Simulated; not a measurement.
# Ir8Th4, PBE: a self-consistent calculation at fixed positions

Program: an electronic-structure code (development build), plane waves with its own PAW datasets. The cell is disordered. It was generated, and needn't be a real material.

## Input

Lengths are in Å, energies in eV and positions fractional. Keys for the starting density, mixing and convergence are left out.

```yaml
crystal:
  lattice:
    - [6.308004, -0.098395, -1.282441]
    - [-0.843611, 6.60974, 1.336616]
    - [-0.549049, 0.201968, 5.600919]
  atoms:
    - { symbol: Ir, position: [0.989871, 0.464094, 0.917205] }
    - { symbol: Ir, position: [0.890773, 0.077729, 0.470439] }
    - { symbol: Ir, position: [0.400941, 0.517351, 0.029838] }
    - { symbol: Ir, position: [0.445858, 0.394935, 0.6799] }
    - { symbol: Ir, position: [0.192551, 0.255423, 0.293874] }
    - { symbol: Ir, position: [0.692528, 0.245979, 0.059579] }
    - { symbol: Ir, position: [0.667962, 0.345639, 0.429124] }
    - { symbol: Ir, position: [0.731562, 0.659528, 0.58327] }
    - { symbol: Th, position: [0.196532, 0.035198, 0.936741] }
    - { symbol: Th, position: [0.072183, 0.572671, 0.43502] }
    - { symbol: Th, position: [0.448922, 0.941729, 0.510066] }
    - { symbol: Th, position: [0.724838, 0.845393, 0.071219] }
kpoints:
  mp_grid: { grid: [3, 3, 4], shift: [0.0, 0.5, 0.0] }
magnetization:
  spin_polarized: false
scf:
  occupations: { method: fermi_dirac }
  lower_state_search: "off"
hamiltonian:
  pseudopotentials: { kind: paw }
  xc: pbe
basis:
  ecutwfc: 420
```

## Result

- Free energy: -148412.9678 eV per cell, -12367.7473 eV per atom (its zero depends on the PAW datasets)
- Energy extrapolated to zero smearing: -148412.7715 eV per cell
- Valence electrons: 184
- k-points at the start of the run: 19
- Spin: not polarised

Electrons near each atom are the smooth valence density's integral over a sphere (radii in Å: Ir 1.40, Th 1.40). The spheres may overlap, only waves up to 11 Å⁻¹ are summed, and the values aren't ionic charges.

| Atom | Electrons |
|---|---|
| Ir 1 | 16.50 |
| Ir 2 | 16.52 |
| Ir 3 | 16.35 |
| Ir 4 | 16.76 |
| Ir 5 | 16.67 |
| Ir 6 | 16.66 |
| Ir 7 | 16.76 |
| Ir 8 | 16.61 |
| Th 9 | 8.78 |
| Th 10 | 9.01 |
| Th 11 | 8.97 |
| Th 12 | 8.94 |

Long-wave Fourier components of the smooth valence density, as its integral over the cell times exp(-iG·r), in electrons:

| h k l | d, Å | Re | Im |
|---|---|---|---|
| 0 1 0 | 6.551 | -30.4 | -34.8 |
| 1 0 0 | 6.114 | -7.66 | 18.0 |
| 0 0 1 | 5.270 | -10.3 | -6.33 |
| 1 -1 0 | 4.744 | 15.3 | 1.38 |
| 1 0 -1 | 4.642 | 0.40 | -8.07 |
| 0 1 1 | 4.586 | -24.5 | -13.6 |
| 1 -1 -1 | 4.371 | -22.5 | 4.31 |
| 1 1 0 | 4.238 | 6.41 | 4.84 |
| 0 1 -1 | 3.751 | 5.81 | 9.74 |
| 1 0 1 | 3.555 | -1.88 | -19.4 |
| 1 1 -1 | 3.389 | -0.08 | 8.55 |
| 0 2 0 | 3.276 | 7.63 | 5.83 |
| 1 1 1 | 3.223 | -0.22 | 1.86 |
| 1 -2 -1 | 3.088 | 9.15 | -32.3 |

This state isn't known to be the ground state.
